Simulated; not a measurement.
# In2P2O8, r2SCAN: a self-consistent calculation at fixed positions

Program: an electronic-structure code (development build), plane waves with its own PAW datasets. The cell is a known structure type with other elements put in, then strained and with its atoms displaced. It was generated, and needn't be a real material.

## Input

Lengths are in Å, energies in eV and positions fractional. Keys for the starting density, mixing and convergence are left out.

```yaml
crystal:
  lattice:
    - [4.55864, 0.005316, 0.000295]
    - [0.007719, 6.639965, 0.009554]
    - [-0.478735, 0.005765, 4.387828]
  atoms:
    - { symbol: In, position: [0.146625, 0.257656, 0.15859] }
    - { symbol: In, position: [0.861625, 0.755553, 0.832178] }
    - { symbol: P, position: [0.379571, 0.747804, 0.303087] }
    - { symbol: P, position: [0.642386, 0.246075, 0.702706] }
    - { symbol: O, position: [0.681769, 0.75388, 0.226692] }
    - { symbol: O, position: [0.327371, 0.250574, 0.763813] }
    - { symbol: O, position: [0.607102, 0.246088, 0.370008] }
    - { symbol: O, position: [0.402548, 0.747277, 0.64358] }
    - { symbol: O, position: [0.193519, 0.577375, 0.168852] }
    - { symbol: O, position: [0.78798, 0.086579, 0.821154] }
    - { symbol: O, position: [0.785198, 0.428912, 0.818512] }
    - { symbol: O, position: [0.195806, 0.915801, 0.169319] }
kpoints:
  mp_grid: { grid: [4, 3, 4], shift: [0.0, 0.5, 0.0] }
magnetization:
  spin_polarized: false
scf:
  occupations: { method: methfessel_paxton, width: 0.0154 }
  lower_state_search: "off"
hamiltonian:
  pseudopotentials: { kind: paw }
  xc: r2scan
basis:
  ecutwfc: 500
```

## Result

- Free energy: -17292.3452 eV per cell, -1441.0288 eV per atom (its zero depends on the PAW datasets)
- Energy extrapolated to zero smearing: -17292.3452 eV per cell
- Valence electrons: 84
- k-points at the start of the run: 26
- Spin: not polarised

Electrons near each atom are the smooth valence density's integral over a sphere (radii in Å: In 1.40, P 1.39, O 0.95). The spheres may overlap, only waves up to 11 Å⁻¹ are summed, and the values aren't ionic charges.

| Atom | Electrons |
|---|---|
| In 1 | 11.39 |
| In 2 | 11.41 |
| P 3 | 11.11 |
| P 4 | 12.42 |
| O 5 | 6.09 |
| O 6 | 6.06 |
| O 7 | 6.04 |
| O 8 | 5.99 |
| O 9 | 6.03 |
| O 10 | 6.23 |
| O 11 | 6.08 |
| O 12 | 6.03 |

Long-wave Fourier components of the smooth valence density, as the integral over the cell of the density times exp(-iG·r), in electrons:

| h k l | d, Å | Re | Im |
|---|---|---|---|
| 0 1 0 | 6.640 | -0.35 | 0.07 |
| 1 0 0 | 4.532 | 0.87 | 0.71 |
| 0 0 1 | 4.388 | 12.3 | 1.02 |
| 1 1 0 | 3.748 | -4.21 | 1.52 |
| 1 -1 0 | 3.739 | 3.76 | -0.11 |
| 0 1 1 | 3.666 | 0.33 | 0.70 |
| 0 1 -1 | 3.656 | -0.71 | 0.28 |
| 1 0 -1 | 3.338 | 29.9 | -0.05 |
| 0 2 0 | 3.320 | -28.6 | 0.77 |
| 1 0 1 | 2.994 | -3.08 | -1.79 |
| 1 -1 -1 | 2.983 | 0.88 | -0.02 |
| 1 1 -1 | 2.982 | -1.79 | -0.69 |
| 1 1 1 | 2.733 | -11.8 | 1.16 |
| 1 -1 1 | 2.726 | 12.5 | 0.21 |

This state isn't known to be the ground state.
